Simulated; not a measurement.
# LaBBr4Si, a composed functional: a self-consistent calculation at fixed positions

Program: an electronic-structure code (development build), plane waves with its own PAW datasets. The cell is a known structure type with other elements put in, then strained and with its atoms displaced. It was generated, and needn't be a real material.

## Input

Lengths are in Å, energies in eV and positions fractional. Keys for the starting density, mixing and convergence are left out.

```yaml
crystal:
  lattice:
    - [0.010057, 6.260469, 0.023628]
    - [6.241548, 0.010057, -7.9e-05]
    - [3.125864, 3.116976, -4.85305]
  atoms:
    - { symbol: La, position: [0.485817, 0.490521, 0.025339] }
    - { symbol: B, position: [0.78232, 0.269727, 0.481634] }
    - { symbol: Br, position: [0.265876, 0.365055, 0.757656] }
    - { symbol: Br, position: [0.583544, 0.040508, 0.257298] }
    - { symbol: Br, position: [0.963111, 0.878974, 0.723315] }
    - { symbol: Br, position: [0.128226, 0.722783, 0.258899] }
    - { symbol: Si, position: [0.022105, 0.98419, 0.008279] }
kpoints:
  mp_grid: { grid: [4, 4, 4], shift: [0.0, 0.0, 0.0] }
magnetization:
  spin_polarized: false
scf:
  occupations: { method: fermi_dirac }
  lower_state_search: "off"
hamiltonian:
  pseudopotentials: { kind: paw }
  xc: { exchange: { b88: 0.78, pbe: 0.22 }, correlation: lyp }
basis:
  ecutwfc: 420
```

## Result

- Free energy: -18224.4361 eV per cell, -2603.4909 eV per atom (its zero depends on the PAW datasets)
- Energy extrapolated to zero smearing: -18224.3259 eV per cell
- Valence electrons: 46
- k-points at the start of the run: 36
- Spin: not polarised

Electrons near each atom are the smooth valence density's integral over a sphere (radii in Å: La 1.40, B 1.15, Br 1.40, Si 1.40). The spheres may overlap, only waves up to 11 Å⁻¹ are summed, and the values aren't ionic charges.

| Atom | Electrons |
|---|---|
| La 1 | 8.25 |
| B 2 | 2.05 |
| Br 3 | 6.27 |
| Br 4 | 6.19 |
| Br 5 | 6.16 |
| Br 6 | 6.36 |
| Si 7 | 3.89 |

Long-wave Fourier components of the smooth valence density, as its integral over the cell times exp(-iG·r), in electrons:

| h k l | d, Å | Re | Im |
|---|---|---|---|
| 1 0 0 | 5.283 | -0.79 | -3.80 |
| 0 1 1 | 5.254 | -1.72 | -1.80 |
| 0 1 0 | 5.253 | -0.60 | 0.94 |
| 1 0 1 | 5.247 | -3.11 | 2.87 |
| 0 0 1 | 4.865 | 6.15 | -1.63 |
| 1 1 1 | 4.427 | 5.69 | -0.66 |
| 1 -1 0 | 4.413 | 5.85 | -1.15 |
| 1 1 0 | 3.283 | 6.38 | 10.6 |
| 1 -1 -1 | 3.277 | 8.34 | -10.7 |
| 1 1 2 | 3.266 | 8.44 | -12.0 |
| 1 -1 1 | 3.260 | 6.01 | 11.0 |
| 2 0 1 | 3.130 | -1.62 | -2.29 |
| 0 2 1 | 3.121 | -1.81 | -0.47 |
| 1 0 -1 | 2.889 | -4.88 | -4.95 |

This state isn't known to be the ground state.
